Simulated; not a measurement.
# SnSe4Cu2Hg, r2SCAN: a self-consistent calculation at fixed positions

Program: an electronic-structure code (development build), plane waves with its own PAW datasets. The cell is a slab in vacuum. It was generated, and needn't be a real material.

## Input

Lengths are in Å, energies in eV and positions fractional. Keys for the starting density, mixing and convergence are left out.

```yaml
crystal:
  lattice:
    - [7.205706, 0.0, 0.0]
    - [2.509026, 5.088508, 0.0]
    - [0.0, 0.0, 21.60949148]
  atoms:
    - { symbol: Sn, position: [0.301564, 0.35084, 0.54318393] }
    - { symbol: Se, position: [0.967753, 0.335622, 0.51358012] }
    - { symbol: Se, position: [0.371212, 0.533715, 0.46436687] }
    - { symbol: Se, position: [0.765934, 0.845838, 0.39334568] }
    - { symbol: Se, position: [0.606506, 0.966964, 0.5701951] }
    - { symbol: Cu, position: [0.642301, 0.7209, 0.48407855] }
    - { symbol: Cu, position: [0.891699, 0.090062, 0.60665433] }
    - { symbol: Hg, position: [0.047118, 0.94505, 0.4368968] }
kpoints:
  mp_grid: { grid: [3, 4, 1], shift: [0.5, 0.0, 0.0] }
magnetization:
  spin_polarized: false
scf:
  occupations: { method: cold, width: 0.286 }
  lower_state_search: "off"
hamiltonian:
  pseudopotentials: { kind: paw }
  xc: r2scan
efield:
  axis: 3
  dipole_correction: true
basis:
  ecutwfc: 500
```

## Result

- Free energy: -55037.9548 eV per cell, -6879.7443 eV per atom (its zero depends on the PAW datasets)
- Energy extrapolated to zero smearing: -55037.9795 eV per cell
- Valence electrons: 136
- k-points at the start of the run: 7
- Spin: not polarised

Electrons near each atom are the smooth valence density's integral over a sphere (radii in Å: Sn 1.40, Se 1.40, Cu 1.40, Hg 1.40). The spheres may overlap, only waves up to 11 Å⁻¹ are summed, and the values aren't ionic charges.

| Atom | Electrons |
|---|---|
| Sn 1 | 12.62 |
| Se 2 | 15.08 |
| Se 3 | 15.36 |
| Se 4 | 14.93 |
| Se 5 | 15.19 |
| Cu 6 | 18.57 |
| Cu 7 | 18.04 |
| Hg 8 | 18.64 |

Long-wave Fourier components of the smooth valence density, as its integral over the cell times exp(-iG·r), in electrons:

| h k l | d, Å | Re | Im |
|---|---|---|---|
| 0 0 1 | 21.610 | -123 | 0.57 |
| 0 0 2 | 10.805 | 89.7 | -0.31 |
| 0 0 3 | 7.203 | -48.0 | -1.37 |
| 1 0 0 | 6.463 | 9.94 | 24.5 |
| 1 0 1 | 6.192 | -8.65 | -19.3 |
| 1 0 -1 | 6.192 | -4.98 | -18.7 |
| 1 0 2 | 5.546 | 2.69 | 7.07 |
| 1 0 -2 | 5.546 | -4.79 | 3.63 |
| 0 0 4 | 5.402 | 12.2 | 4.56 |
| 1 1 0 | 5.295 | -0.18 | 9.05 |
| 1 1 1 | 5.143 | 2.79 | -3.63 |
| 1 1 -1 | 5.143 | 0.31 | -7.30 |
| 0 1 0 | 5.088 | 21.2 | 9.63 |
| 0 1 1 | 4.953 | 4.84 | -3.84 |

This state isn't known to be the ground state.
